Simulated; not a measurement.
# BiRb2NaO6, r2SCAN: a self-consistent calculation at fixed positions

Program: an electronic-structure code (development build), plane waves with its own PAW datasets. The cell is a known structure type with other elements put in, at an estimated volume, with no exact symmetry. It was generated, and needn't be a real material.

## Input

Lengths are in Å, energies in eV and positions fractional. Keys for the starting density, mixing and convergence are left out.

```yaml
crystal:
  lattice:
    - [0.11298256, 4.37949353, 4.40524204]
    - [4.58926895, -0.00778703, 4.52601164]
    - [4.51418023, 4.42517542, 0.06730068]
  atoms:
    - { symbol: Bi, position: [0.99338, 0.988431, 0.005508] }
    - { symbol: Rb, position: [0.236988, 0.253767, 0.232504] }
    - { symbol: Rb, position: [0.73022, 0.761609, 0.757965] }
    - { symbol: Na, position: [0.503164, 0.485161, 0.505253] }
    - { symbol: O, position: [0.754554, 0.253586, 0.240434] }
    - { symbol: O, position: [0.24089, 0.771316, 0.21425] }
    - { symbol: O, position: [0.263696, 0.757649, 0.768675] }
    - { symbol: O, position: [0.776514, 0.245624, 0.772148] }
    - { symbol: O, position: [0.228651, 0.273216, 0.740292] }
    - { symbol: O, position: [0.732126, 0.774449, 0.254769] }
kpoints:
  mp_grid: { grid: [4, 4, 4], shift: [0.0, 0.5, 0.0] }
magnetization:
  spin_polarized: false
scf:
  occupations: { method: fermi_dirac }
  lower_state_search: "off"
hamiltonian:
  pseudopotentials: { kind: paw }
  xc: r2scan
basis:
  ecutwfc: 500
```

## Result

- Free energy: -23857.3299 eV per cell, -2385.7330 eV per atom (its zero depends on the PAW datasets)
- Energy extrapolated to zero smearing: -23857.0797 eV per cell
- Valence electrons: 78
- k-points at the start of the run: 32
- Spin: not polarised

Electrons near each atom are the smooth valence density's integral over a sphere (radii in Å: Bi 1.40, Rb 1.40, Na 1.40, O 0.95). The spheres may overlap, only waves up to 11 Å⁻¹ are summed, and the values aren't ionic charges.

| Atom | Electrons |
|---|---|
| Bi 1 | 13.12 |
| Rb 2 | 7.47 |
| Rb 3 | 7.47 |
| Na 4 | 8.50 |
| O 5 | 5.41 |
| O 6 | 5.51 |
| O 7 | 5.47 |
| O 8 | 5.52 |
| O 9 | 5.39 |
| O 10 | 5.48 |

Long-wave Fourier components of the smooth valence density, as its integral over the cell times exp(-iG·r), in electrons:

| h k l | d, Å | Re | Im |
|---|---|---|---|
| 0 1 0 | 5.208 | 4.95 | 0.06 |
| 1 1 1 | 5.196 | 6.88 | 0.19 |
| 0 0 1 | 5.094 | 7.00 | -0.07 |
| 1 0 0 | 5.024 | 4.16 | 0.57 |
| 0 1 1 | 4.492 | 16.7 | 0.21 |
| 1 1 0 | 4.429 | 16.5 | -0.77 |
| 1 0 1 | 4.406 | 16.9 | -1.23 |
| 1 2 1 | 3.223 | 15.0 | 4.34 |
| 1 1 2 | 3.159 | 15.5 | 3.00 |
| 0 1 -1 | 3.143 | 14.9 | 3.34 |
| 1 -1 0 | 3.132 | 14.2 | 2.99 |
| 2 1 1 | 3.104 | 14.5 | 1.15 |
| 1 0 -1 | 3.089 | 14.3 | -0.28 |
| 1 2 2 | 2.736 | 3.59 | 0.29 |

This state isn't known to be the ground state.
